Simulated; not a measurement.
# O12Sr, a composed functional: a self-consistent calculation at fixed positions

Program: an electronic-structure code (development build), plane waves with its own PAW datasets. The system is an isolated atom, molecule or cluster in a periodic box.

## Input

Lengths are in Å, energies in eV and positions fractional. Keys for the starting density, mixing and convergence are left out.

```yaml
crystal:
  lattice:
    - [13.185041, 0.0, 0.0]
    - [0.0, 12.173969, 0.0]
    - [0.0, 0.0, 13.132865]
  atoms:
    - { symbol: O, position: [0.62409703, 0.647797265, 0.61083758] }
    - { symbol: O, position: [0.588322789, 0.680423567, 0.398459908] }
    - { symbol: O, position: [0.70492974, 0.505148054, 0.460587684] }
    - { symbol: O, position: [0.53668366, 0.471704131, 0.703757437] }
    - { symbol: O, position: [0.410213062, 0.319576433, 0.604415819] }
    - { symbol: Sr, position: [0.511478148, 0.498012863, 0.493415848] }
    - { symbol: O, position: [0.383156201, 0.353303228, 0.392643679] }
    - { symbol: O, position: [0.640522133, 0.3205123, 0.546332831] }
    - { symbol: O, position: [0.59857981, 0.357914325, 0.358595274] }
    - { symbol: O, position: [0.464399387, 0.545787276, 0.296242563] }
    - { symbol: O, position: [0.417928763, 0.639425045, 0.650832389] }
    - { symbol: O, position: [0.29507026, 0.483887467, 0.527120748] }
    - { symbol: O, position: [0.393786279, 0.677164615, 0.422541353] }
kpoints:
  mp_grid: { grid: [1, 1, 1], shift: [0.0, 0.0, 0.0] }
magnetization:
  spin_polarized: false
scf:
  occupations: { method: fermi_dirac }
  lower_state_search: "off"
hamiltonian:
  pseudopotentials: { kind: paw }
  xc: { exchange: { rpw86: 0.6, slater: 0.4 }, correlation: pbe }
basis:
  ecutwfc: 420
```

## Result

- Free energy: -10197.1188 eV per cell, -784.3938 eV per atom (its zero depends on the PAW datasets)
- Energy extrapolated to zero smearing: -10196.3015 eV per cell
- Valence electrons: 82
- k-points at the start of the run: 1
- Spin: not polarised

Electrons near each atom are the smooth valence density's integral over a sphere (radii in Å: O 0.95, Sr 1.40). The spheres may overlap, only waves up to 11 Å⁻¹ are summed, and the values aren't ionic charges.

| Atom | Electrons |
|---|---|
| O 1 | 5.02 |
| O 2 | 5.03 |
| O 3 | 5.05 |
| O 4 | 5.02 |
| O 5 | 5.01 |
| Sr 6 | 7.97 |
| O 7 | 5.03 |
| O 8 | 5.02 |
| O 9 | 5.03 |
| O 10 | 5.03 |
| O 11 | 5.01 |
| O 12 | 5.02 |
| O 13 | 5.02 |

Long-wave Fourier components of the smooth valence density, as its integral over the cell times exp(-iG·r), in electrons:

| h k l | d, Å | Re | Im |
|---|---|---|---|
| 1 0 0 | 13.185 | -60.9 | 2.29 |
| 0 0 1 | 13.133 | -60.7 | -1.51 |
| 0 1 0 | 12.174 | -56.9 | 0.03 |
| 1 0 1 | 9.305 | 43.4 | -1.12 |
| 1 0 -1 | 9.305 | 42.4 | -3.36 |
| 1 1 0 | 8.944 | 41.7 | -2.68 |
| 1 -1 0 | 8.944 | 41.7 | -0.14 |
| 0 1 1 | 8.928 | 41.4 | 1.89 |
| 0 1 -1 | 8.928 | 41.5 | 0.15 |
| 1 1 1 | 7.393 | -28.8 | 0.03 |
| 1 1 -1 | 7.393 | -27.3 | 3.03 |
| 1 -1 1 | 7.393 | -28.4 | 1.55 |
| 1 -1 -1 | 7.393 | -28.8 | 0.55 |
| 2 0 0 | 6.593 | 18.9 | -1.73 |

This state isn't known to be the ground state.
